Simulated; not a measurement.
# PdCrS2, a composed functional: a self-consistent calculation at fixed positions

Program: an electronic-structure code (development build), plane waves with its own PAW datasets. The cell is a known structure type with other elements put in, then strained and with its atoms displaced. It was generated, and needn't be a real material.

## Input

Lengths are in Å, energies in eV and positions fractional. Keys for the starting density, mixing and convergence are left out.

```yaml
crystal:
  lattice:
    - [1.666913, 2.979007, 0.034844]
    - [-1.674018, 2.983109, 0.081678]
    - [-1.767871, 1.133947, 7.229809]
  atoms:
    - { symbol: Pd, position: [0.917124, 0.313378, 0.516957], spin: 1.0 }
    - { symbol: Cr, position: [0.256902, 0.384447, 0.985415], spin: -3.0 }
    - { symbol: S, position: [0.93832, 0.096556, 0.790359] }
    - { symbol: S, position: [0.731655, 0.501898, 0.211095] }
kpoints:
  mp_grid: { grid: [4, 4, 2], shift: [0, 0, 0] }
magnetization:
  spin_polarized: true
scf:
  occupations: { method: fermi_dirac }
hamiltonian:
  pseudopotentials: { kind: paw }
  xc:
    exchange: pbe
    correlation: pbe
    exx: { coeff: 0.363, omega: 0.284 }
basis:
  ecutwfc: 420
```

## Result

The hybrid ran on the mesh above. Its free energy and density were then corrected to a 6×6×3 mesh, by adding the change that a PBE run showed between the two meshes.

- Free energy: -12159.7300 eV per cell, -3039.9325 eV per atom (its zero depends on the PAW datasets)
- Valence electrons: 44
- k-points at the start of the run: 20
- Spin: collinear
- Total spin moment of the cell: about -2.0 μB

Electrons near each atom are the smooth valence density's integral over a sphere (radii in Å: Pd 1.40, Cr 1.40, S 1.32). The spheres may overlap, only waves up to 11 Å⁻¹ are summed, and the values aren't ionic charges. The spin moments are the program's own, from other spheres that don't overlap.

| Atom | Electrons | Spin moment, μB |
|---|---|---|
| Pd 1 | 17.67 | 0.42 |
| Cr 2 | 13.31 | -2.75 |
| S 3 | 5.99 | 0.18 |
| S 4 | 5.46 | 0.26 |

Long-wave Fourier components of the smooth valence density, as its integral over the cell times exp(-iG·r), in electrons:

| h k l | d, Å | Re | Im |
|---|---|---|---|
| 0 0 1 | 7.181 | -1.15 | 2.91 |
| 0 0 2 | 3.590 | 17.1 | -0.89 |
| 1 1 0 | 2.936 | -1.66 | -7.26 |
| 0 1 1 | 2.906 | 0.54 | 7.31 |
| 1 1 1 | 2.901 | -7.74 | 19.2 |
| 1 0 0 | 2.883 | 11.4 | -0.13 |
| 1 0 -1 | 2.814 | -11.0 | -16.9 |
| 0 1 0 | 2.784 | -11.2 | -17.2 |
| 0 1 2 | 2.611 | -10.3 | -12.4 |
| 1 1 -1 | 2.565 | -5.04 | 14.6 |
| 1 0 1 | 2.556 | -7.26 | -9.81 |
| 1 1 2 | 2.496 | -9.43 | -1.91 |
| 1 0 -2 | 2.418 | 3.67 | -4.05 |
| 0 0 3 | 2.394 | -3.64 | 5.24 |

This state isn't known to be the ground state.
